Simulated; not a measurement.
# CTm2, PBE +U: a self-consistent calculation at fixed positions

Program: an electronic-structure code (development build), plane waves with its own PAW datasets. The cell is a crystal's, with a point defect. It was generated, and needn't be a real material.

## Input

Lengths are in Å, energies in eV and positions fractional. Keys for the starting density, mixing and convergence are left out.

```yaml
crystal:
  lattice:
    - [-2.28053, 2.903112, 3.319171]
    - [4.342758, -0.13027, -0.030892]
    - [2.108197, 2.897825, -3.430281]
  atoms:
    - { symbol: C, position: [0.867021, 0.015268, 0.90882] }
    - { symbol: Tm, position: [0.70903, 0.228121, 0.238821], spin: 2.0 }
    - { symbol: Tm, position: [0.29511, 0.751434, 0.803403], spin: 2.0 }
kpoints:
  mp_grid: { grid: [4, 5, 4], shift: [0.5, 0.0, 0.0] }
magnetization:
  spin_polarized: true
scf:
  occupations: { method: fermi_dirac }
hamiltonian:
  pseudopotentials: { kind: paw }
  xc: pbe
  hubbard:
    projectors: all-electron-ortho-atomic
    sites: [{ species: Tm, l: f, u_eff: 4.5 }]
basis:
  ecutwfc: 420
```

## Result

- Free energy: -26071.2239 eV per cell, -8690.4080 eV per atom (its zero depends on the PAW datasets)
- Energy extrapolated to zero smearing: -26071.1959 eV per cell
- Valence electrons: 50
- k-points at the start of the run: 40
- Spin: collinear
- Total spin moment of the cell: about 2.1 μB

Electrons near each atom are the smooth valence density's integral over a sphere (radii in Å: C 1.06, Tm 1.40). The spheres may overlap, only waves up to 11 Å⁻¹ are summed, and the values aren't ionic charges. The spin moments are the program's own, from other spheres that don't overlap.

| Atom | Electrons | Spin moment, μB |
|---|---|---|
| C 1 | 3.33 | 0.01 |
| Tm 2 | 20.87 | 1.04 |
| Tm 3 | 20.90 | 1.07 |

Long-wave Fourier components of the smooth valence density, as its integral over the cell times exp(-iG·r), in electrons:

| h k l | d, Å | Re | Im |
|---|---|---|---|
| 0 0 1 | 4.471 | 10.4 | 0.86 |
| 1 0 0 | 4.304 | -7.72 | 2.66 |
| 1 -1 -1 | 3.669 | 2.55 | 1.06 |
| 0 1 0 | 3.617 | 5.44 | -0.12 |
| 1 -1 0 | 3.575 | -32.1 | 4.94 |
| 0 1 1 | 3.375 | -29.9 | 3.45 |
| 1 0 -1 | 3.357 | -30.7 | -3.31 |
| 1 0 1 | 2.895 | 27.7 | -1.76 |
| 0 1 -1 | 2.461 | 28.6 | 4.44 |
| 2 -1 -1 | 2.434 | 27.3 | 2.69 |
| 1 -1 -2 | 2.422 | 28.2 | 4.85 |
| 1 -1 1 | 2.342 | -10.3 | 3.71 |
| 1 1 0 | 2.340 | 26.4 | 2.30 |
| 2 -1 0 | 2.306 | 11.6 | 0.31 |

This state isn't known to be the ground state. An open f shell has many self-consistent states, and a run often ends in a higher one.
